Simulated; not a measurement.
# Ga, LDA: a self-consistent calculation at fixed positions

Program: an electronic-structure code (development build), plane waves with its own PAW datasets. The system is an isolated atom, molecule or cluster in a periodic box.

## Input

Lengths are in Å, energies in eV and positions fractional. Keys for the starting density, mixing and convergence are left out.

```yaml
crystal:
  lattice:
    - [9.739527, 0.0, 0.0]
    - [0.0, 9.403999, 0.0]
    - [0.0, 0.0, 10.060572]
  atoms:
    - { symbol: Ga, position: [0.090066, 0.710202, 0.549051] }
kpoints:
  mp_grid: { grid: [1, 1, 1], shift: [0.0, 0.0, 0.0] }
magnetization:
  spin_polarized: false
scf:
  occupations: { method: fermi_dirac }
  lower_state_search: "off"
hamiltonian:
  pseudopotentials: { kind: paw }
  xc: lda
basis:
  ecutwfc: 420
```

## Result

- Free energy: -3703.6386 eV per cell, -3703.6386 eV per atom (its zero depends on the PAW datasets)
- Energy extrapolated to zero smearing: -3703.5034 eV per cell
- Valence electrons: 13
- k-points at the start of the run: 1
- Spin: not polarised

Electrons near each atom are the smooth valence density's integral over a sphere (radii in Å: Ga 1.40). The spheres may overlap, only waves up to 11 Å⁻¹ are summed, and the values aren't ionic charges.

| Atom | Electrons |
|---|---|
| Ga 1 | 11.50 |

Long-wave Fourier components of the smooth valence density, as its integral over the cell times exp(-iG·r), in electrons:

| h k l | d, Å | Re | Im |
|---|---|---|---|
| 0 0 1 | 10.061 | -11.8 | 3.76 |
| 1 0 0 | 9.739 | 10.4 | -6.64 |
| 0 1 0 | 9.404 | -3.05 | 12.0 |
| 1 0 1 | 6.998 | -7.62 | 9.11 |
| 1 0 -1 | 6.998 | -11.5 | 3.03 |
| 0 1 1 | 6.870 | -0.69 | -11.8 |
| 0 1 -1 | 6.870 | 6.27 | -10.0 |
| 1 1 0 | 6.765 | 3.67 | 11.2 |
| 1 -1 0 | 6.765 | -8.60 | -8.09 |
| 1 1 1 | 5.614 | -6.65 | -9.22 |
| 1 1 -1 | 5.614 | -0.09 | -11.4 |
| 1 -1 1 | 5.614 | 10.3 | 4.91 |
| 1 -1 -1 | 5.614 | 5.53 | 9.93 |
| 0 0 2 | 5.030 | 9.02 | -6.39 |

This state isn't known to be the ground state.
